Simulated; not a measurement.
# Te2Th2O2, r2SCAN0: a self-consistent calculation at fixed positions

Program: an electronic-structure code (development build), plane waves with its own PAW datasets. The cell matches entry 1539644 of the Crystallography Open Database, at 0.990 times its volume per atom.

## Input

Lengths are in Å, energies in eV and positions fractional. Keys for the starting density, mixing and convergence are left out.

```yaml
crystal:
  lattice:
    - [4.114811, 0.0, 0.0]
    - [0.0, 4.114811, 0.0]
    - [0.0, 0.0, 7.533852]
  atoms:
    - { symbol: Te, position: [0.25, 0.25, 0.6348] }
    - { symbol: Te, position: [0.75, 0.75, 0.3652] }
    - { symbol: Th, position: [0.25, 0.25, 0.17081] }
    - { symbol: Th, position: [0.75, 0.75, 0.82919] }
    - { symbol: O, position: [0.75, 0.25, 0.0] }
    - { symbol: O, position: [0.25, 0.75, 0.0] }
kpoints:
  mp_grid: { grid: [3, 3, 2], shift: [0, 0, 0] }
magnetization:
  spin_polarized: false
scf:
  occupations: { method: fermi_dirac, width: 0.0128 }
hamiltonian:
  pseudopotentials: { kind: paw }
  xc: r2scan0
basis:
  ecutwfc: 500
```

## Result

The hybrid ran on the mesh above. Its free energy and density were then corrected to a 5×5×3 mesh, by adding the change that an r2SCAN run showed between the two meshes.

- Free energy: -41620.9062 eV per cell, -6936.8177 eV per atom (its zero depends on the PAW datasets)
- Valence electrons: 68
- k-points at the start of the run: 6
- Spin: not polarised

Electrons near each atom are the smooth valence density's integral over a sphere (radii in Å: Te 1.40, Th 1.40, O 0.95). The spheres may overlap, only waves up to 11 Å⁻¹ are summed, and the values aren't ionic charges.

| Atom | Electrons |
|---|---|
| Te 1 | 14.32 |
| Te 2 | 14.32 |
| Th 3 | 8.43 |
| Th 4 | 8.43 |
| O 5 | 5.79 |
| O 6 | 5.79 |

Long-wave Fourier components of the smooth valence density, as its integral over the cell times exp(-iG·r), in electrons:

| h k l | d, Å | Re | Im |
|---|---|---|---|
| 0 0 1 | 7.534 | 1.46 | 0.00 |
| 0 0 2 | 3.767 | 1.23 | 0.00 |
| 0 1 1 | 3.611 | 7.31 | 0.00 |
| 0 1 -1 | 3.611 | -7.31 | 0.00 |
| 1 0 1 | 3.611 | 7.31 | 0.00 |
| 1 0 -1 | 3.611 | -7.31 | 0.00 |
| 1 1 0 | 2.910 | -16.4 | 0.00 |
| 1 -1 0 | 2.910 | 16.4 | 0.00 |
| 0 1 2 | 2.779 | -22.8 | 0.00 |
| 0 1 -2 | 2.779 | 22.8 | 0.00 |
| 1 0 2 | 2.779 | -22.8 | 0.00 |
| 1 0 -2 | 2.779 | 22.8 | 0.00 |
| 1 1 1 | 2.714 | 17.0 | 0.00 |
| 1 1 -1 | 2.714 | 17.0 | 0.00 |

This state isn't known to be the ground state.
